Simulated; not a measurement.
# Cr4P4, a composed functional: a self-consistent calculation at fixed positions

Program: an electronic-structure code (development build), plane waves with its own PAW datasets. The cell matches entry 9008930 of the Crystallography Open Database, at 0.986 times its volume per atom.

## Input

Lengths are in Å, energies in eV and positions fractional. Keys for the starting density, mixing and convergence are left out.

```yaml
crystal:
  lattice:
    - [5.912195, 0.0, 0.0]
    - [0.0, 5.340882, 0.0]
    - [0.0, 0.0, 3.115349]
  atoms:
    - { symbol: Cr, position: [0.16, 0.0, 0.25] }
    - { symbol: Cr, position: [0.84, 0.0, 0.75] }
    - { symbol: Cr, position: [0.66, 0.5, 0.75] }
    - { symbol: Cr, position: [0.34, 0.5, 0.25] }
    - { symbol: P, position: [0.63, 0.2, 0.25] }
    - { symbol: P, position: [0.37, 0.8, 0.75] }
    - { symbol: P, position: [0.13, 0.3, 0.75] }
    - { symbol: P, position: [0.87, 0.7, 0.25] }
kpoints:
  mp_grid: { grid: [3, 4, 6], shift: [0.0, 0.5, 0.5] }
magnetization:
  spin_polarized: false
scf:
  occupations: { method: fermi_dirac, width: 0.0213 }
  lower_state_search: "off"
hamiltonian:
  pseudopotentials: { kind: paw }
  xc:
    exchange: { pbe: { weight: 1.0, kappa: 0.619, mu: 0.1358 } }
    correlation: pbe
basis:
  ecutwfc: 420
```

## Result

- Free energy: -16353.2636 eV per cell, -2044.1580 eV per atom (its zero depends on the PAW datasets)
- Energy extrapolated to zero smearing: -16353.2592 eV per cell
- Valence electrons: 76
- k-points at the start of the run: 12
- Spin: not polarised

Electrons near each atom are the smooth valence density's integral over a sphere (radii in Å: Cr 1.40, P 1.39). The spheres may overlap, only waves up to 11 Å⁻¹ are summed, and the values aren't ionic charges.

| Atom | Electrons |
|---|---|
| Cr 1 | 14.35 |
| Cr 2 | 14.35 |
| Cr 3 | 14.35 |
| Cr 4 | 14.35 |
| P 5 | 5.16 |
| P 6 | 5.16 |
| P 7 | 5.16 |
| P 8 | 5.16 |

Long-wave Fourier components of the smooth valence density, as its integral over the cell times exp(-iG·r), in electrons:

| h k l | d, Å | Re | Im |
|---|---|---|---|
| 1 1 0 | 3.963 | 21.2 | 0.00 |
| 1 -1 0 | 3.963 | 21.2 | 0.00 |
| 2 0 0 | 2.956 | -16.3 | 0.00 |
| 1 0 1 | 2.756 | -25.7 | 0.00 |
| 1 0 -1 | 2.756 | 25.7 | 0.00 |
| 0 2 0 | 2.670 | 30.2 | 0.00 |
| 2 1 0 | 2.586 | -4.50 | 0.00 |
| 2 -1 0 | 2.586 | 4.50 | 0.00 |
| 1 1 1 | 2.449 | 2.56 | 0.00 |
| 1 1 -1 | 2.449 | -2.56 | 0.00 |
| 1 -1 1 | 2.449 | -2.56 | 0.00 |
| 1 -1 -1 | 2.449 | 2.56 | 0.00 |
| 1 2 0 | 2.434 | 1.59 | 0.00 |
| 1 -2 0 | 2.434 | -1.59 | 0.00 |

This state isn't known to be the ground state.
